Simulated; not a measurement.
# Li3TlCr2, ωPBEh: a self-consistent calculation at fixed positions

Program: an electronic-structure code (development build), plane waves with its own PAW datasets. The cell is a known structure type with other elements put in, at an estimated volume. It was generated, and needn't be a real material.

## Input

Lengths are in Å, energies in eV and positions fractional. Keys for the starting density, mixing and convergence are left out.

```yaml
crystal:
  lattice:
    - [2.0535353, 3.55682648, 0.0]
    - [-2.0535353, 3.55682648, 0.0]
    - [0.0, 0.0, 6.54190938]
  atoms:
    - { symbol: Li, position: [0.3333, 0.3334, 0.641], spin: 0.0 }
    - { symbol: Li, position: [0.6667, 0.6666, 0.359], spin: 0.0 }
    - { symbol: Li, position: [0.0, 0.0, 0.5], spin: 0.0 }
    - { symbol: Tl, position: [0.0, 0.0, 0.0], spin: 0.0 }
    - { symbol: Cr, position: [0.3333, 0.3334, 0.25062], spin: 3.0 }
    - { symbol: Cr, position: [0.6667, 0.6666, 0.74938], spin: 3.0 }
kpoints:
  mp_grid: { grid: [3, 3, 2], shift: [0, 0, 0] }
magnetization:
  spin_polarized: true
scf:
  occupations: { method: fermi_dirac }
hamiltonian:
  pseudopotentials: { kind: paw }
  xc: wpbeh
basis:
  ecutwfc: 420
```

## Result

The hybrid ran on the mesh above. Its free energy and density were then corrected to a 5×5×3 mesh, by adding the change that a PBE run showed between the two meshes.

- Free energy: -18803.1456 eV per cell, -3133.8576 eV per atom (its zero depends on the PAW datasets)
- Valence electrons: 50
- Spin: collinear
- Total spin moment of the cell: about 0.0 μB

Electrons near each atom are the smooth valence density's integral over a sphere (radii in Å: Li 1.40, Tl 1.40, Cr 1.40). The spheres may overlap, only waves up to 11 Å⁻¹ are summed, and the values aren't ionic charges. The spin moments are the program's own, from other spheres that don't overlap.

| Atom | Electrons | Spin moment, μB |
|---|---|---|
| Li 1 | 3.07 | 0.07 |
| Li 2 | 3.07 | -0.07 |
| Li 3 | 2.93 | 0.00 |
| Tl 4 | 11.41 | 0.00 |
| Cr 5 | 13.06 | -3.84 |
| Cr 6 | 13.06 | 3.84 |

Long-wave Fourier components of the smooth valence density, as its integral over the cell times exp(-iG·r), in electrons:

| h k l | d, Å | Re | Im |
|---|---|---|---|
| 0 0 1 | 6.542 | 5.13 | 0.00 |
| 0 1 0 | 3.557 | -2.22 | 0.00 |
| 1 0 0 | 3.557 | -2.20 | 0.00 |
| 1 1 0 | 3.557 | -2.20 | 0.00 |
| 0 0 2 | 3.271 | -11.0 | 0.00 |
| 0 1 1 | 3.125 | -7.61 | 0.00 |
| 0 1 -1 | 3.125 | 20.7 | 0.00 |
| 1 0 1 | 3.125 | -7.62 | 0.00 |
| 1 0 -1 | 3.125 | 20.7 | 0.00 |
| 1 1 1 | 3.125 | 20.7 | 0.00 |
| 1 1 -1 | 3.125 | -7.62 | 0.00 |
| 0 1 2 | 2.408 | 12.5 | 0.00 |
| 0 1 -2 | 2.408 | 17.7 | 0.00 |
| 1 0 2 | 2.408 | 12.5 | 0.00 |

This state isn't known to be the ground state.
